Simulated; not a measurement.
# S8Cr2Re2, revPBE: a self-consistent calculation at fixed positions

Program: an electronic-structure code (development build), plane waves with its own PAW datasets. The cell is a crystal's, with a point defect. It was generated, and needn't be a real material.

## Input

Lengths are in Å, energies in eV and positions fractional. Keys for the starting density, mixing and convergence are left out.

```yaml
crystal:
  lattice:
    - [5.680924, 3.468726, -0.008489]
    - [5.660646, -3.435451, 0.00797]
    - [0.194566, 0.013886, -5.607646]
  atoms:
    - { symbol: S, position: [0.117994, 0.121751, 0.231964] }
    - { symbol: S, position: [0.875518, 0.874957, 0.77717] }
    - { symbol: Cr, position: [0.257216, 0.258832, 0.487348] }
    - { symbol: Cr, position: [0.753337, 0.73927, 0.511931] }
    - { symbol: Re, position: [0.38394, 0.916265, 0.706468] }
    - { symbol: S, position: [0.077112, 0.614877, 0.296657] }
    - { symbol: S, position: [0.611895, 0.080874, 0.301943] }
    - { symbol: S, position: [0.920529, 0.379304, 0.700466] }
    - { symbol: S, position: [0.399449, 0.414995, 0.758595] }
    - { symbol: S, position: [0.587327, 0.581965, 0.240324] }
    - { symbol: S, position: [0.764753, 0.240898, 0.993053] }
    - { symbol: Re, position: [0.224918, 0.766041, 0.989497] }
kpoints:
  mp_grid: { grid: [3, 3, 3], shift: [0.0, 0.0, 0.5] }
magnetization:
  spin_polarized: false
scf:
  occupations: { method: gaussian, width: 0.0874 }
  lower_state_search: "off"
hamiltonian:
  pseudopotentials: { kind: paw }
  xc: revpbe
total_charge: -2
basis:
  ecutwfc: 420
```

## Result

- Free energy: -35727.4724 eV per cell, -2977.2894 eV per atom (its zero depends on the PAW datasets)
- Energy extrapolated to zero smearing: -35727.4452 eV per cell
- Valence electrons: 108
- k-points at the start of the run: 14
- Spin: not polarised

Electrons near each atom are the smooth valence density's integral over a sphere (radii in Å: S 1.32, Cr 1.40, Re 1.40). The spheres may overlap, only waves up to 11 Å⁻¹ are summed, and the values aren't ionic charges.

| Atom | Electrons |
|---|---|
| S 1 | 5.45 |
| S 2 | 5.53 |
| Cr 3 | 14.19 |
| Cr 4 | 14.16 |
| Re 5 | 13.82 |
| S 6 | 5.60 |
| S 7 | 5.44 |
| S 8 | 5.49 |
| S 9 | 5.39 |
| S 10 | 5.31 |
| S 11 | 5.30 |
| Re 12 | 13.94 |

Long-wave Fourier components of the smooth valence density, as its integral over the cell times exp(-iG·r), in electrons:

| h k l | d, Å | Re | Im |
|---|---|---|---|
| 1 0 0 | 5.911 | -3.54 | -13.2 |
| 0 1 0 | 5.881 | 6.54 | 11.7 |
| 1 1 0 | 5.667 | -11.7 | -6.05 |
| 0 0 1 | 5.608 | -13.3 | 8.37 |
| 1 0 1 | 4.114 | 7.40 | -10.3 |
| 0 1 1 | 4.087 | -4.60 | 12.1 |
| 1 1 1 | 4.057 | 44.0 | 0.35 |
| 0 1 -1 | 4.030 | 6.78 | 0.47 |
| 1 0 -1 | 4.024 | 0.17 | -0.92 |
| 1 1 -1 | 3.919 | 31.9 | 3.00 |
| 1 -1 0 | 3.452 | 2.47 | -3.67 |
| 2 1 0 | 3.322 | -3.03 | -0.68 |
| 1 2 0 | 3.306 | -0.56 | -0.08 |
| 2 0 0 | 2.956 | -22.3 | 4.91 |

This state isn't known to be the ground state.
